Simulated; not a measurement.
# Al2Si2Na2, ωPBEh: a self-consistent calculation at fixed positions

Program: an electronic-structure code (development build), plane waves with its own PAW datasets. The cell is strained, with displaced atoms. It was generated, and needn't be a real material.

## Input

Lengths are in Å, energies in eV and positions fractional. Keys for the starting density, mixing and convergence are left out.

```yaml
crystal:
  lattice:
    - [4.146845, 0.009086, 0.004652]
    - [0.009086, 4.120322, -0.002404]
    - [0.008302, -0.00429, 7.364779]
  atoms:
    - { symbol: Al, position: [0.780469, 0.215645, 0.012237] }
    - { symbol: Al, position: [0.268557, 0.815499, 0.026939] }
    - { symbol: Si, position: [0.202877, 0.2634, 0.227114] }
    - { symbol: Si, position: [0.766634, 0.742794, 0.753994] }
    - { symbol: Na, position: [0.165379, 0.199077, 0.629886] }
    - { symbol: Na, position: [0.741522, 0.768175, 0.355694] }
kpoints:
  mp_grid: { grid: [3, 3, 2], shift: [0, 0, 0] }
magnetization:
  spin_polarized: false
scf:
  occupations: { method: fermi_dirac }
hamiltonian:
  pseudopotentials: { kind: paw }
  xc: wpbeh
basis:
  ecutwfc: 420
```

## Result

The hybrid ran on the mesh above. Its free energy and density were then corrected to a 4×5×3 mesh, by adding the change that a PBE run showed between the two meshes.

- Free energy: -5323.7648 eV per cell, -887.2941 eV per atom (its zero depends on the PAW datasets)
- Valence electrons: 32
- k-points at the start of the run: 10
- Spin: not polarised

Electrons near each atom are the smooth valence density's integral over a sphere (radii in Å: Al 1.40, Si 1.40, Na 1.40). The spheres may overlap, only waves up to 11 Å⁻¹ are summed, and the values aren't ionic charges.

| Atom | Electrons |
|---|---|
| Al 1 | 2.13 |
| Al 2 | 2.10 |
| Si 3 | 3.42 |
| Si 4 | 3.09 |
| Na 5 | 8.34 |
| Na 6 | 8.32 |

Long-wave Fourier components of the smooth valence density, as the integral over the cell of the density times exp(-iG·r), in electrons:

| h k l | d, Å | Re | Im |
|---|---|---|---|
| 0 0 1 | 7.365 | -5.75 | -0.99 |
| 1 0 0 | 4.147 | 4.39 | 1.07 |
| 0 1 0 | 4.120 | 3.73 | 0.17 |
| 0 0 2 | 3.682 | -3.87 | -1.04 |
| 1 0 1 | 3.617 | 4.52 | 2.26 |
| 1 0 -1 | 3.610 | -8.65 | -2.97 |
| 0 1 -1 | 3.598 | -8.66 | -0.97 |
| 0 1 1 | 3.594 | 5.63 | 0.97 |
| 1 1 0 | 2.929 | -12.1 | -4.96 |
| 1 -1 0 | 2.916 | 14.0 | 2.77 |
| 1 0 2 | 2.756 | -12.5 | -4.89 |
| 1 0 -2 | 2.750 | 11.7 | 2.45 |
| 0 1 -2 | 2.747 | 12.5 | 0.24 |
| 0 1 2 | 2.744 | -12.6 | -2.55 |

This state isn't known to be the ground state.
